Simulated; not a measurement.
# PrH2, PBE: a self-consistent calculation at fixed positions

Program: an electronic-structure code (development build), plane waves with its own PAW datasets. The cell is disordered. It was generated, and needn't be a real material.

## Input

Lengths are in Å, energies in eV and positions fractional. Keys for the starting density, mixing and convergence are left out.

```yaml
crystal:
  lattice:
    - [3.86053, 0.274456, -0.434098]
    - [-0.245528, 4.042023, 0.080994]
    - [0.567646, -0.105059, 2.961133]
  atoms:
    - { symbol: Pr, position: [0.121147, 0.923574, 0.255712] }
    - { symbol: H, position: [0.755166, 0.395038, 0.511536] }
    - { symbol: H, position: [0.559934, 0.315899, 0.991582] }
kpoints:
  mp_grid: { grid: [5, 5, 6], shift: [0.5, 0.5, 0.0] }
magnetization:
  spin_polarized: false
scf:
  occupations: { method: cold, width: 0.074 }
  lower_state_search: "off"
hamiltonian:
  pseudopotentials: { kind: paw }
  xc: pbe
basis:
  ecutwfc: 420
```

## Result

- Free energy: -6964.0843 eV per cell, -2321.3614 eV per atom (its zero depends on the PAW datasets)
- Energy extrapolated to zero smearing: -6964.0807 eV per cell
- Valence electrons: 15
- k-points at the start of the run: 76
- Spin: not polarised

Electrons near each atom are the smooth valence density's integral over a sphere (radii in Å: Pr 1.40, H 0.66). The spheres may overlap, only waves up to 11 Å⁻¹ are summed, and the values aren't ionic charges.

| Atom | Electrons |
|---|---|
| Pr 1 | 10.50 |
| H 2 | 0.55 |
| H 3 | 0.54 |

Long-wave Fourier components of the smooth valence density, as the integral over the cell of the density times exp(-iG·r), in electrons:

| h k l | d, Å | Re | Im |
|---|---|---|---|
| 0 1 0 | 4.049 | 6.00 | 2.31 |
| 1 0 0 | 3.884 | 4.81 | -4.13 |
| 0 0 1 | 3.007 | -0.21 | -5.41 |
| 1 1 0 | 2.817 | 5.70 | -1.48 |
| 1 -1 0 | 2.789 | 1.21 | -5.97 |
| 1 0 1 | 2.469 | -3.51 | -3.21 |
| 0 1 -1 | 2.446 | -1.69 | 3.27 |
| 0 1 1 | 2.383 | 1.87 | -3.56 |
| 1 0 -1 | 2.296 | 1.77 | 2.28 |
| 1 -1 1 | 2.123 | -2.45 | -0.95 |
| 1 1 1 | 2.093 | -0.81 | -1.94 |
| 0 2 0 | 2.024 | 1.33 | 2.86 |
| 1 1 -1 | 2.020 | 0.64 | 3.10 |
| 1 -1 -1 | 1.975 | 2.46 | 0.73 |

This state isn't known to be the ground state. Spin polarisation was switched off, and a magnetic state may lie much lower.
